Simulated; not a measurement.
# Se8Tl2PdHg2, PBE: a self-consistent calculation at fixed positions

Program: an electronic-structure code (development build), plane waves with its own PAW datasets. The cell is a slab in vacuum. It was generated, and needn't be a real material.

## Input

Lengths are in Å, energies in eV and positions fractional. Keys for the starting density, mixing and convergence are left out.

```yaml
crystal:
  lattice:
    - [6.50487, 0.0, 0.0]
    - [2.801538, -9.317501, 0.0]
    - [0.0, 0.0, 13.053362]
  atoms:
    - { symbol: Se, position: [0.096424, 0.742695, 0.183714] }
    - { symbol: Se, position: [0.323788, 0.372601, 0.253151] }
    - { symbol: Tl, position: [0.784788, 0.935783, 0.393899] }
    - { symbol: Tl, position: [0.639948, 0.174809, 0.043097] }
    - { symbol: Pd, position: [0.213658, 0.054112, 0.218484] }
    - { symbol: Se, position: [0.710631, 0.589765, 0.374534] }
    - { symbol: Se, position: [0.71002, 0.527223, 0.06678] }
    - { symbol: Hg, position: [0.402695, 0.664417, 0.277919] }
    - { symbol: Hg, position: [0.015919, 0.443189, 0.154499] }
    - { symbol: Se, position: [0.269687, 0.969913, 0.382205] }
    - { symbol: Se, position: [0.874708, 0.193007, 0.258985] }
    - { symbol: Se, position: [0.151004, 0.14137, 0.055317] }
    - { symbol: Se, position: [0.555598, 0.910656, 0.171578] }
kpoints:
  mp_grid: { grid: [3, 2, 1], shift: [0.0, 0.0, 0.0] }
magnetization:
  spin_polarized: false
scf:
  occupations: { method: fermi_dirac }
  lower_state_search: "off"
hamiltonian:
  pseudopotentials: { kind: paw }
  xc: pbe
basis:
  ecutwfc: 420
```

## Result

- Free energy: -101235.5905 eV per cell, -7787.3531 eV per atom (its zero depends on the PAW datasets)
- Energy extrapolated to zero smearing: -101235.2452 eV per cell
- Valence electrons: 212
- k-points at the start of the run: 4
- Spin: not polarised

Electrons near each atom are the smooth valence density's integral over a sphere (radii in Å: Se 1.40, Tl 1.40, Pd 1.40, Hg 1.40). The spheres may overlap, only waves up to 11 Å⁻¹ are summed, and the values aren't ionic charges.

| Atom | Electrons |
|---|---|
| Se 1 | 14.96 |
| Se 2 | 14.93 |
| Tl 3 | 11.11 |
| Tl 4 | 11.12 |
| Pd 5 | 17.74 |
| Se 6 | 14.92 |
| Se 7 | 15.02 |
| Hg 8 | 18.85 |
| Hg 9 | 18.89 |
| Se 10 | 14.92 |
| Se 11 | 14.90 |
| Se 12 | 14.92 |
| Se 13 | 14.85 |

Long-wave Fourier components of the smooth valence density, as its integral over the cell times exp(-iG·r), in electrons:

| h k l | d, Å | Re | Im |
|---|---|---|---|
| 0 0 1 | 13.053 | 32.2 | -156 |
| 0 1 0 | 9.318 | 8.64 | -2.06 |
| 0 1 1 | 7.584 | -3.69 | -29.6 |
| 0 1 -1 | 7.584 | -14.5 | -22.9 |
| 0 0 2 | 6.527 | -50.7 | -23.5 |
| 1 0 0 | 6.229 | 3.69 | -12.5 |
| 1 1 0 | 6.045 | -4.71 | -46.5 |
| 1 0 1 | 5.622 | -10.5 | -5.00 |
| 1 0 -1 | 5.622 | 32.1 | 2.27 |
| 1 1 1 | 5.485 | -41.2 | -4.85 |
| 1 1 -1 | 5.485 | 19.1 | -5.87 |
| 0 1 2 | 5.346 | -13.8 | -0.47 |
| 0 1 -2 | 5.346 | 22.3 | -20.9 |
| 0 2 0 | 4.659 | 27.0 | -23.1 |

This state isn't known to be the ground state.
